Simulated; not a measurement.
# S2LiNd, PBE: a self-consistent calculation at fixed positions

Program: an electronic-structure code (development build), plane waves with its own PAW datasets. The cell is a known structure type with other elements put in, then strained and with its atoms displaced. It was generated, and needn't be a real material.

## Input

Lengths are in Å, energies in eV and positions fractional. Keys for the starting density, mixing and convergence are left out.

```yaml
crystal:
  lattice:
    - [3.632611, -0.002569, 0.000324]
    - [-1.818531, 3.162387, 0.021191]
    - [0.000588, 0.044771, 6.499485]
  atoms:
    - { symbol: S, position: [0.335056, 0.67629, 0.234692] }
    - { symbol: S, position: [0.716086, 0.38491, 0.754246] }
    - { symbol: Li, position: [0.996584, 0.037565, 0.493415] }
    - { symbol: Nd, position: [0.010387, 0.978576, 0.984385] }
kpoints:
  mp_grid: { grid: [6, 6, 3], shift: [0.0, 0.0, 0.5] }
magnetization:
  spin_polarized: false
scf:
  occupations: { method: fermi_dirac }
  lower_state_search: "off"
hamiltonian:
  pseudopotentials: { kind: paw }
  xc: pbe
basis:
  ecutwfc: 420
```

## Result

- Free energy: -9344.1743 eV per cell, -2336.0436 eV per atom (its zero depends on the PAW datasets)
- Energy extrapolated to zero smearing: -9343.9280 eV per cell
- Valence electrons: 29
- k-points at the start of the run: 56
- Spin: not polarised

Electrons near each atom are the smooth valence density's integral over a sphere (radii in Å: S 1.32, Li 1.40, Nd 1.40). The spheres may overlap, only waves up to 11 Å⁻¹ are summed, and the values aren't ionic charges.

| Atom | Electrons |
|---|---|
| S 1 | 5.48 |
| S 2 | 5.57 |
| Li 3 | 2.62 |
| Nd 4 | 11.88 |

Long-wave Fourier components of the smooth valence density, as its integral over the cell times exp(-iG·r), in electrons:

| h k l | d, Å | Re | Im |
|---|---|---|---|
| 0 0 1 | 6.499 | 9.61 | 1.03 |
| 0 0 2 | 3.249 | 2.92 | 1.17 |
| 0 1 0 | 3.161 | 5.24 | 1.21 |
| 1 -1 0 | 3.152 | 5.64 | -1.01 |
| 1 0 0 | 3.148 | 6.73 | -0.06 |
| 0 1 1 | 2.858 | 7.83 | 1.18 |
| 1 -1 -1 | 2.843 | -0.22 | -2.19 |
| 1 0 1 | 2.841 | -0.26 | 0.68 |
| 1 -1 1 | 2.828 | 8.26 | -0.88 |
| 0 1 -1 | 2.827 | 0.47 | 1.63 |
| 1 0 -1 | 2.825 | 8.48 | -1.81 |
| 0 1 2 | 2.281 | 7.62 | 0.83 |
| 1 -1 -2 | 2.270 | 6.40 | -1.38 |
| 1 0 2 | 2.269 | 6.26 | 0.65 |

This state isn't known to be the ground state.
